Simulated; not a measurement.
# O8PrCu4Ba2, PBE +U: a self-consistent calculation at fixed positions

Program: an electronic-structure code (development build), plane waves with its own PAW datasets. The cell is strained, with displaced atoms. It was generated, and needn't be a real material.

## Input

Lengths are in Å, energies in eV and positions fractional. Keys for the starting density, mixing and convergence are left out.

```yaml
crystal:
  lattice:
    - [-3.827433, 0.060791, 0.053218]
    - [0.061088, -4.135764, -0.21252]
    - [-0.217542, 2.811001, 13.791744]
  atoms:
    - { symbol: O, position: [0.492169, 0.047228, 0.117556] }
    - { symbol: O, position: [0.503887, 0.959791, 0.88421] }
    - { symbol: Pr, position: [0.483854, 0.491981, 0.994816], spin: 2.0 }
    - { symbol: Cu, position: [0.990562, 0.217932, 0.420352], spin: 1.0 }
    - { symbol: Cu, position: [0.98202, 0.772139, 0.5671], spin: 1.0 }
    - { symbol: Cu, position: [0.993324, 0.047941, 0.127751], spin: -1.0 }
    - { symbol: Cu, position: [0.025378, 0.97278, 0.869445], spin: -1.0 }
    - { symbol: O, position: [0.988522, 0.699896, 0.43777] }
    - { symbol: O, position: [0.004743, 0.277881, 0.573] }
    - { symbol: O, position: [0.992171, 0.54664, 0.108987] }
    - { symbol: O, position: [0.022087, 0.450069, 0.899736] }
    - { symbol: O, position: [0.988974, 0.149408, 0.290352] }
    - { symbol: O, position: [0.006405, 0.854588, 0.705336] }
    - { symbol: Ba, position: [0.512414, 0.641123, 0.278234] }
    - { symbol: Ba, position: [0.527002, 0.345813, 0.721779] }
kpoints:
  mp_grid: { grid: [5, 5, 2], shift: [0.5, 0.0, 0.5] }
magnetization:
  spin_polarized: true
scf:
  occupations: { method: fermi_dirac, width: 0.0399 }
hamiltonian:
  pseudopotentials: { kind: paw }
  xc: pbe
  hubbard:
    sites:
      - { species: Cu, l: d, u_eff: 1.71 }
      - { species: Pr, l: f, u_eff: 7.35 }
    projectors: all-electron-ortho-atomic
basis:
  ecutwfc: 420
```

## Result

- Free energy: -49874.2406 eV per cell, -3324.9494 eV per atom (its zero depends on the PAW datasets)
- Energy extrapolated to zero smearing: -49874.2295 eV per cell
- Valence electrons: 157
- k-points at the start of the run: 25
- Spin: collinear
- Total spin moment of the cell: about 1.4 μB

Electrons near each atom are the smooth valence density's integral over a sphere (radii in Å: O 0.95, Pr 1.40, Cu 1.40, Ba 1.40). The spheres may overlap, only waves up to 11 Å⁻¹ are summed, and the values aren't ionic charges. The spin moments are the program's own, from other spheres that don't overlap.

| Atom | Electrons | Spin moment, μB |
|---|---|---|
| O 1 | 5.64 | -0.03 |
| O 2 | 5.68 | -0.02 |
| Pr 3 | 10.49 | 1.85 |
| Cu 4 | 19.04 | -0.10 |
| Cu 5 | 19.25 | -0.04 |
| Cu 6 | 18.94 | -0.14 |
| Cu 7 | 19.06 | -0.04 |
| O 8 | 5.63 | -0.03 |
| O 9 | 5.54 | -0.01 |
| O 10 | 5.62 | -0.05 |
| O 11 | 5.68 | -0.02 |
| O 12 | 5.64 | -0.04 |
| O 13 | 5.59 | -0.01 |
| Ba 14 | 7.36 | 0.00 |
| Ba 15 | 7.37 | 0.00 |

Long-wave Fourier components of the smooth valence density, as the integral over the cell of the density times exp(-iG·r), in electrons:

| h k l | d, Å | Re | Im |
|---|---|---|---|
| 0 0 1 | 13.626 | 5.60 | -0.67 |
| 0 0 2 | 6.813 | 17.2 | 1.36 |
| 0 0 3 | 4.542 | -22.6 | 0.52 |
| 0 1 -1 | 4.135 | 25.1 | -3.42 |
| 0 1 0 | 4.009 | 26.3 | -3.12 |
| 0 1 -2 | 3.907 | -20.4 | 1.75 |
| 1 0 0 | 3.825 | 65.9 | 1.12 |
| 1 0 1 | 3.707 | -20.6 | -6.47 |
| 1 0 -1 | 3.659 | -25.8 | -4.10 |
| 0 1 1 | 3.610 | -5.09 | -2.20 |
| 0 1 -3 | 3.464 | -4.66 | -1.66 |
| 0 0 4 | 3.406 | -39.7 | 0.09 |
| 1 0 2 | 3.372 | 20.9 | 0.06 |
| 1 0 -2 | 3.300 | 13.5 | -0.03 |

This state isn't known to be the ground state. An open f shell has many self-consistent states, and a run often ends in a higher one.
